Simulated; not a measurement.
# Cd4Pd4Mg2Tl2, PBE: a self-consistent calculation at fixed positions

Program: an electronic-structure code (development build), plane waves with its own PAW datasets. The cell is a stack of two films. It was generated, and needn't be a real material.

## Input

Lengths are in Å, energies in eV and positions fractional. Keys for the starting density, mixing and convergence are left out.

```yaml
crystal:
  lattice:
    - [3.388841, 0.019383, -0.042707]
    - [-0.019383, -3.361325, -0.007963]
    - [-0.275471, 0.051364, 21.932489]
  atoms:
    - { symbol: Cd, position: [0.421297, 0.812905, 0.098679] }
    - { symbol: Cd, position: [0.402168, 0.815332, 0.239922] }
    - { symbol: Cd, position: [0.405194, 0.811132, 0.382439] }
    - { symbol: Cd, position: [0.434839, 0.816605, 0.524241] }
    - { symbol: Pd, position: [0.93647, 0.309212, 0.03109] }
    - { symbol: Pd, position: [0.894459, 0.286622, 0.179577] }
    - { symbol: Pd, position: [0.921708, 0.337916, 0.309596] }
    - { symbol: Pd, position: [0.904298, 0.328457, 0.45463] }
    - { symbol: Mg, position: [0.755901, 0.728597, 0.616171] }
    - { symbol: Mg, position: [0.777624, 0.742211, 0.820475] }
    - { symbol: Tl, position: [0.270721, 0.237532, 0.717371] }
    - { symbol: Tl, position: [0.274719, 0.224364, 0.919371] }
kpoints:
  mp_grid: { grid: [5, 5, 1], shift: [0.0, 0.5, 0.0] }
magnetization:
  spin_polarized: false
scf:
  occupations: { method: fermi_dirac }
  lower_state_search: "off"
hamiltonian:
  pseudopotentials: { kind: paw }
  xc: pbe
basis:
  ecutwfc: 420
```

## Result

- Free energy: -87646.6965 eV per cell, -7303.8914 eV per atom (its zero depends on the PAW datasets)
- Energy extrapolated to zero smearing: -87646.6142 eV per cell
- Valence electrons: 198
- k-points at the start of the run: 13
- Spin: not polarised

Electrons near each atom are the smooth valence density's integral over a sphere (radii in Å: Cd 1.40, Pd 1.40, Mg 1.40, Tl 1.40). The spheres may overlap, only waves up to 11 Å⁻¹ are summed, and the values aren't ionic charges.

| Atom | Electrons |
|---|---|
| Cd 1 | 18.77 |
| Cd 2 | 18.92 |
| Cd 3 | 18.81 |
| Cd 4 | 18.88 |
| Pd 5 | 17.14 |
| Pd 6 | 17.27 |
| Pd 7 | 17.24 |
| Pd 8 | 17.22 |
| Mg 9 | 9.04 |
| Mg 10 | 8.79 |
| Tl 11 | 11.31 |
| Tl 12 | 11.28 |

Long-wave Fourier components of the smooth valence density, as its integral over the cell times exp(-iG·r), in electrons:

| h k l | d, Å | Re | Im |
|---|---|---|---|
| 0 0 1 | 21.927 | -9.90 | -48.6 |
| 0 0 2 | 10.963 | 4.53 | -2.71 |
| 0 0 3 | 7.309 | -8.80 | -9.37 |
| 0 0 4 | 5.482 | 8.40 | -3.52 |
| 0 0 5 | 4.385 | -7.40 | -8.39 |
| 0 0 6 | 3.655 | -4.97 | -15.0 |
| 1 0 0 | 3.388 | -7.07 | -3.82 |
| 0 1 0 | 3.361 | 2.95 | 6.40 |
| 1 0 -1 | 3.361 | 13.5 | -3.15 |
| 1 0 1 | 3.336 | 10.3 | -2.53 |
| 0 1 -1 | 3.325 | -1.90 | -20.6 |
| 0 1 1 | 3.320 | 0.09 | -20.8 |
| 1 0 -2 | 3.260 | -5.36 | -6.44 |
| 0 1 -2 | 3.218 | -9.15 | 4.12 |

This state isn't known to be the ground state.
